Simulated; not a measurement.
# LaO6N3, revPBE: a self-consistent calculation at fixed positions

Program: an electronic-structure code (development build), plane waves with its own PAW datasets. The cell is strained, with displaced atoms. It was generated, and needn't be a real material.

## Input

Lengths are in Å, energies in eV and positions fractional. Keys for the starting density, mixing and convergence are left out.

```yaml
crystal:
  lattice:
    - [5.413032, 3.21655, 1.540482]
    - [-5.169764, 2.991603, 1.0993]
    - [-0.073176, -6.215814, 1.337099]
  atoms:
    - { symbol: La, position: [0.288032, 0.286006, 0.291334] }
    - { symbol: O, position: [0.547861, 0.146076, 0.143133] }
    - { symbol: O, position: [0.152883, 0.562251, 0.151452] }
    - { symbol: O, position: [0.150225, 0.162127, 0.557516] }
    - { symbol: O, position: [0.594879, 0.853883, 0.849133] }
    - { symbol: O, position: [0.865716, 0.613353, 0.859593] }
    - { symbol: O, position: [0.850013, 0.845319, 0.591288] }
    - { symbol: "N", position: [0.425832, 0.88258, 0.885503] }
    - { symbol: "N", position: [0.868304, 0.411939, 0.875671] }
    - { symbol: "N", position: [0.910725, 0.912757, 0.458174] }
kpoints:
  mp_grid: { grid: [5, 5, 5], shift: [0.5, 0.0, 0.5] }
magnetization:
  spin_polarized: false
scf:
  occupations: { method: fermi_dirac }
  lower_state_search: "off"
hamiltonian:
  pseudopotentials: { kind: paw }
  xc: revpbe
basis:
  ecutwfc: 420
```

## Result

- Free energy: -10817.2116 eV per cell, -1081.7212 eV per atom (its zero depends on the PAW datasets)
- Energy extrapolated to zero smearing: -10817.1957 eV per cell
- Valence electrons: 62
- k-points at the start of the run: 63
- Spin: not polarised

Electrons near each atom are the smooth valence density's integral over a sphere (radii in Å: La 1.40, O 0.95, N 1.02). The spheres may overlap, only waves up to 11 Å⁻¹ are summed, and the values aren't ionic charges.

| Atom | Electrons |
|---|---|
| La 1 | 8.21 |
| O 2 | 6.15 |
| O 3 | 5.92 |
| O 4 | 6.10 |
| O 5 | 5.98 |
| O 6 | 5.99 |
| O 7 | 6.06 |
| N 8 | 6.24 |
| N 9 | 5.84 |
| N 10 | 6.36 |

Long-wave Fourier components of the smooth valence density, as its integral over the cell times exp(-iG·r), in electrons:

| h k l | d, Å | Re | Im |
|---|---|---|---|
| 1 0 -1 | 5.453 | 5.07 | -0.10 |
| 1 -1 0 | 5.274 | 4.97 | 0.02 |
| 0 1 -1 | 5.254 | 5.46 | 0.26 |
| 1 0 0 | 3.749 | 3.94 | 1.60 |
| 0 0 1 | 3.658 | 3.44 | 3.12 |
| 0 1 0 | 3.534 | 4.27 | 2.37 |
| 2 -1 -1 | 3.116 | -10.3 | -3.84 |
| 1 1 -2 | 3.104 | -9.62 | 3.30 |
| 1 -1 1 | 3.096 | -21.0 | -0.47 |
| 1 1 -1 | 3.010 | -19.0 | 0.45 |
| 1 -2 1 | 3.005 | -8.94 | 2.00 |
| 1 -1 -1 | 2.923 | -19.5 | -1.01 |
| 2 -1 0 | 2.731 | 12.8 | -4.30 |
| 2 0 -2 | 2.726 | 14.4 | 0.51 |

This state isn't known to be the ground state.
